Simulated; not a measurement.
# CsP3Zn4I, a composed functional: a self-consistent calculation at fixed positions

Program: an electronic-structure code (development build), plane waves with its own PAW datasets. The cell is a crystal's, with a point defect. It was generated, and needn't be a real material.

## Input

Lengths are in Å, energies in eV and positions fractional. Keys for the starting density, mixing and convergence are left out.

```yaml
crystal:
  lattice:
    - [4.510816, -0.002374, -0.022527]
    - [-0.002374, 4.476648, 0.030012]
    - [-0.056976, 0.075908, 11.248648]
  atoms:
    - { symbol: Cs, position: [3.7e-05, 0.993622, 0.491592] }
    - { symbol: P, position: [0.499002, 0.506257, 0.281431] }
    - { symbol: P, position: [0.502345, 0.50202, 0.717959] }
    - { symbol: P, position: [0.001354, 0.00476, 0.002407] }
    - { symbol: Zn, position: [0.993011, 0.509174, 0.150434] }
    - { symbol: Zn, position: [0.518051, 0.012958, 0.153845] }
    - { symbol: Zn, position: [0.00437, 0.498414, 0.845646] }
    - { symbol: Zn, position: [0.495128, 0.001405, 0.839699] }
    - { symbol: I, position: [0.558626, 0.459584, 0.005558] }
kpoints:
  mp_grid: { grid: [3, 3, 1], shift: [0, 0, 0] }
magnetization:
  spin_polarized: false
scf:
  occupations: { method: gaussian, width: 0.0109 }
hamiltonian:
  pseudopotentials: { kind: paw }
  xc: { preset: r2scan0, exx: 0.062 }
basis:
  ecutwfc: 500
```

## Result

The hybrid ran on the mesh above. Its free energy and density were then corrected to a 4×4×2 mesh, by adding the change that an r2SCAN run showed between the two meshes.

- Free energy: -28789.6535 eV per cell, -3198.8504 eV per atom (its zero depends on the PAW datasets)
- Valence electrons: 89
- k-points at the start of the run: 5
- Spin: not polarised

Electrons near each atom are the smooth valence density's integral over a sphere (radii in Å: Cs 1.40, P 1.39, Zn 1.40, I 1.40). The spheres may overlap, only waves up to 11 Å⁻¹ are summed, and the values aren't ionic charges.

| Atom | Electrons |
|---|---|
| Cs 1 | 6.67 |
| P 2 | 4.29 |
| P 3 | 4.29 |
| P 4 | 4.33 |
| Zn 5 | 11.14 |
| Zn 6 | 11.13 |
| Zn 7 | 11.06 |
| Zn 8 | 11.05 |
| I 9 | 15.31 |

Long-wave Fourier components of the smooth valence density, as its integral over the cell times exp(-iG·r), in electrons:

| h k l | d, Å | Re | Im |
|---|---|---|---|
| 0 0 1 | 11.248 | 37.1 | -0.66 |
| 0 0 2 | 5.624 | 1.77 | -0.98 |
| 1 0 0 | 4.511 | -10.4 | 5.70 |
| 0 1 0 | 4.476 | -10.9 | -3.39 |
| 1 0 -1 | 4.201 | -13.7 | 5.12 |
| 0 1 1 | 4.178 | -13.4 | -3.50 |
| 1 0 1 | 4.172 | -10.0 | 5.10 |
| 0 1 -1 | 4.140 | -13.2 | -3.92 |
| 0 0 3 | 3.749 | -23.1 | -3.80 |
| 1 0 -2 | 3.536 | -1.00 | 2.56 |
| 0 1 2 | 3.526 | -1.55 | -1.69 |
| 1 0 2 | 3.502 | 3.17 | 4.92 |
| 0 1 -2 | 3.480 | -1.10 | -3.66 |
| 1 -1 0 | 3.179 | -16.6 | -6.79 |

This state isn't known to be the ground state.
